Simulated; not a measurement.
# PdCl4K2, r2SCAN: a self-consistent calculation at fixed positions

Program: an electronic-structure code (development build), plane waves with its own PAW datasets. The cell is strained, with displaced atoms. It was generated, and needn't be a real material.

## Input

Lengths are in Å, energies in eV and positions fractional. Keys for the starting density, mixing and convergence are left out.

```yaml
crystal:
  lattice:
    - [7.005566, -0.090358, -0.143627]
    - [-0.090358, 7.046469, 0.06072]
    - [-0.083528, 0.035312, 4.129583]
  atoms:
    - { symbol: Pd, position: [0.988712, 0.032362, 0.021479] }
    - { symbol: Cl, position: [0.213039, 0.234957, 0.972778] }
    - { symbol: Cl, position: [0.73646, 0.232604, 0.053808] }
    - { symbol: Cl, position: [0.748059, 0.799913, 0.003102] }
    - { symbol: Cl, position: [0.239934, 0.73007, 0.076818] }
    - { symbol: K, position: [0.481596, 0.017561, 0.450562] }
    - { symbol: K, position: [0.979194, 0.525048, 0.4806] }
kpoints:
  mp_grid: { grid: [3, 3, 4], shift: [0.0, 0.0, 0.0] }
magnetization:
  spin_polarized: false
scf:
  occupations: { method: fermi_dirac }
  lower_state_search: "off"
hamiltonian:
  pseudopotentials: { kind: paw }
  xc: r2scan
basis:
  ecutwfc: 500
```

## Result

- Free energy: -14415.0092 eV per cell, -2059.2870 eV per atom (its zero depends on the PAW datasets)
- Energy extrapolated to zero smearing: -14415.0088 eV per cell
- Valence electrons: 64
- k-points at the start of the run: 19
- Spin: not polarised

Electrons near each atom are the smooth valence density's integral over a sphere (radii in Å: Pd 1.40, Cl 1.28, K 1.40). The spheres may overlap, only waves up to 11 Å⁻¹ are summed, and the values aren't ionic charges.

| Atom | Electrons |
|---|---|
| Pd 1 | 17.43 |
| Cl 2 | 6.40 |
| Cl 3 | 6.26 |
| Cl 4 | 6.26 |
| Cl 5 | 6.18 |
| K 6 | 7.85 |
| K 7 | 7.83 |

Long-wave Fourier components of the smooth valence density, as the integral over the cell of the density times exp(-iG·r), in electrons:

| h k l | d, Å | Re | Im |
|---|---|---|---|
| 0 1 0 | 7.044 | 18.5 | -3.13 |
| 1 0 0 | 7.000 | 17.6 | 1.39 |
| 1 -1 0 | 5.029 | 0.68 | 3.62 |
| 1 1 0 | 4.904 | 1.42 | 0.12 |
| 0 0 1 | 4.127 | 20.3 | -7.80 |
| 1 0 -1 | 3.619 | 13.3 | 1.74 |
| 0 1 1 | 3.586 | 15.5 | -5.89 |
| 0 1 -1 | 3.535 | 13.4 | -0.58 |
| 0 2 0 | 3.522 | 6.87 | -8.50 |
| 2 0 0 | 3.500 | 7.30 | 1.35 |
| 1 0 1 | 3.494 | 13.5 | 0.66 |
| 1 -1 -1 | 3.256 | 22.2 | 3.68 |
| 1 1 -1 | 3.184 | 21.2 | 2.38 |
| 1 -2 0 | 3.179 | 12.8 | 6.88 |

This state isn't known to be the ground state.
